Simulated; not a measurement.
# K4H4O4, r2SCAN: a self-consistent calculation at fixed positions

Program: an electronic-structure code (development build), plane waves with its own PAW datasets. The cell is strained, with displaced atoms. It was generated, and needn't be a real material.

## Input

Lengths are in Å, energies in eV and positions fractional. Keys for the starting density, mixing and convergence are left out.

```yaml
crystal:
  lattice:
    - [6.095477, -0.012291, 0.048985]
    - [-0.008208, 4.111259, 0.009648]
    - [-2.714146, 0.023312, 7.051356]
  atoms:
    - { symbol: K, position: [0.77753, 0.236238, 0.052969] }
    - { symbol: K, position: [0.743791, 0.745223, 0.451594] }
    - { symbol: K, position: [0.222587, 0.739934, 0.932101] }
    - { symbol: K, position: [0.269416, 0.235228, 0.562877] }
    - { symbol: H, position: [0.308305, 0.14373, 0.240106] }
    - { symbol: H, position: [0.197983, 0.635177, 0.261477] }
    - { symbol: H, position: [0.698952, 0.837701, 0.759969] }
    - { symbol: H, position: [0.818931, 0.360789, 0.737411] }
    - { symbol: O, position: [0.453998, 0.256254, 0.209633] }
    - { symbol: O, position: [0.041101, 0.767136, 0.274006] }
    - { symbol: O, position: [0.540294, 0.736543, 0.791598] }
    - { symbol: O, position: [0.941881, 0.254568, 0.707902] }
kpoints:
  mp_grid: { grid: [3, 5, 3], shift: [0.5, 0.0, 0.0] }
magnetization:
  spin_polarized: false
scf:
  occupations: { method: gaussian, width: 0.2585 }
  lower_state_search: "off"
hamiltonian:
  pseudopotentials: { kind: paw }
  xc: r2scan
basis:
  ecutwfc: 500
```

## Result

- Free energy: -8513.2951 eV per cell, -709.4413 eV per atom (its zero depends on the PAW datasets)
- Energy extrapolated to zero smearing: -8513.2951 eV per cell
- Valence electrons: 64
- k-points at the start of the run: 23
- Spin: not polarised

Electrons near each atom are the smooth valence density's integral over a sphere (radii in Å: K 1.40, H 0.66, O 0.95). The spheres may overlap, only waves up to 11 Å⁻¹ are summed, and the values aren't ionic charges.

| Atom | Electrons |
|---|---|
| K 1 | 7.86 |
| K 2 | 7.86 |
| K 3 | 7.87 |
| K 4 | 7.86 |
| H 5 | 0.81 |
| H 6 | 0.75 |
| H 7 | 0.73 |
| H 8 | 1.09 |
| O 9 | 5.68 |
| O 10 | 5.66 |
| O 11 | 5.65 |
| O 12 | 5.82 |

Long-wave Fourier components of the smooth valence density, as the integral over the cell of the density times exp(-iG·r), in electrons:

| h k l | d, Å | Re | Im |
|---|---|---|---|
| 0 0 1 | 7.073 | 0.41 | 1.16 |
| 1 0 0 | 5.706 | 1.23 | 0.43 |
| 1 0 -1 | 5.482 | -2.66 | 0.00 |
| 0 1 0 | 4.111 | 0.20 | -0.01 |
| 1 0 1 | 3.831 | -1.46 | -0.69 |
| 1 0 -2 | 3.632 | 0.03 | 1.87 |
| 0 1 1 | 3.562 | -0.52 | -0.78 |
| 0 1 -1 | 3.547 | 0.01 | 1.20 |
| 0 0 2 | 3.536 | -3.12 | -1.02 |
| 1 -1 0 | 3.339 | 0.19 | -0.62 |
| 1 1 0 | 3.332 | 0.56 | 0.38 |
| 1 -1 -1 | 3.298 | -1.10 | 2.48 |
| 1 1 -1 | 3.280 | 0.90 | 1.28 |
| 2 0 -1 | 3.043 | 1.04 | 0.11 |

This state isn't known to be the ground state.
